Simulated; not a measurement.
# O4ClBi2Nd, PBE with on-site exact exchange: a self-consistent calculation at fixed positions

Program: an electronic-structure code (development build), plane waves with its own PAW datasets. The cell is a known structure type with other elements put in, at an estimated volume. It was generated, and needn't be a real material.

## Input

Lengths are in Å, energies in eV and positions fractional. Keys for the starting density, mixing and convergence are left out.

```yaml
crystal:
  lattice:
    - [3.86515658, 0.0, 0.0]
    - [0.0, 3.86515658, 0.0]
    - [0.0, 0.0, 8.91550404]
  atoms:
    - { symbol: O, position: [0.5, 0.0, 0.842] }
    - { symbol: O, position: [0.0, 0.5, 0.842] }
    - { symbol: O, position: [0.5, 0.0, 0.158] }
    - { symbol: O, position: [0.0, 0.5, 0.158] }
    - { symbol: Cl, position: [0.0, 0.0, 0.5] }
    - { symbol: Bi, position: [0.5, 0.5, 0.7187] }
    - { symbol: Bi, position: [0.5, 0.5, 0.2813] }
    - { symbol: Nd, position: [0.0, 0.0, 0.0], spin: 3.0 }
kpoints:
  mp_grid: { grid: [5, 5, 2], shift: [0.0, 0.0, 0.0] }
magnetization:
  spin_polarized: true
scf:
  occupations: { method: fermi_dirac, width: 0.0916 }
hamiltonian:
  pseudopotentials: { kind: paw }
  xc: pbe
  hubbard:
    projectors: all-electron-ortho-atomic
    sites: [{ species: Nd, l: f, exx: { coeff: 0.19 } }]
basis:
  ecutwfc: 420
```

## Result

- Free energy: -35475.0827 eV per cell, -4434.3853 eV per atom (its zero depends on the PAW datasets)
- Energy extrapolated to zero smearing: -35475.0778 eV per cell
- Valence electrons: 75
- k-points at the start of the run: 26 (the crystal's symmetry wasn't imposed)
- Spin: collinear
- Total spin moment of the cell: about 3.0 μB

Electrons near each atom are the smooth valence density's integral over a sphere (radii in Å: O 0.95, Cl 1.28, Bi 1.40, Nd 1.40). The spheres may overlap, only waves up to 11 Å⁻¹ are summed, and the values aren't ionic charges. The spin moments are the program's own, from other spheres that don't overlap.

| Atom | Electrons | Spin moment, μB |
|---|---|---|
| O 1 | 5.72 | 0.00 |
| O 2 | 5.72 | 0.00 |
| O 3 | 5.72 | 0.00 |
| O 4 | 5.72 | 0.00 |
| Cl 5 | 6.19 | 0.00 |
| Bi 6 | 12.75 | 0.00 |
| Bi 7 | 12.75 | 0.00 |
| Nd 8 | 11.62 | 2.86 |

Eigenvalues of the Hubbard occupation matrices (spin up; spin down):

- Nd 8 4f: 0.01 0.01 0.01 0.04 0.99 1.00 1.00; 0.01 0.01 0.01 0.01 0.01 0.01 0.04

Long-wave Fourier components of the smooth valence density, as its integral over the cell times exp(-iG·r), in electrons:

| h k l | d, Å | Re | Im |
|---|---|---|---|
| 0 0 1 | 8.915 | 13.5 | 0.00 |
| 0 0 2 | 4.458 | -13.7 | 0.00 |
| 0 1 0 | 3.865 | -6.16 | 0.00 |
| 1 0 0 | 3.865 | -6.16 | 0.00 |
| 0 1 1 | 3.546 | 7.30 | 0.00 |
| 0 1 -1 | 3.546 | 7.30 | 0.00 |
| 1 0 1 | 3.546 | 7.30 | 0.00 |
| 1 0 -1 | 3.546 | 7.30 | 0.00 |
| 0 0 3 | 2.972 | -6.10 | 0.00 |
| 0 1 2 | 2.920 | 23.8 | 0.00 |
| 0 1 -2 | 2.920 | 23.8 | 0.00 |
| 1 0 2 | 2.920 | 23.8 | 0.00 |
| 1 0 -2 | 2.920 | 23.8 | 0.00 |
| 1 1 0 | 2.733 | 5.96 | 0.00 |

This state isn't known to be the ground state. An open f shell has many self-consistent states, and a run often ends in a higher one.
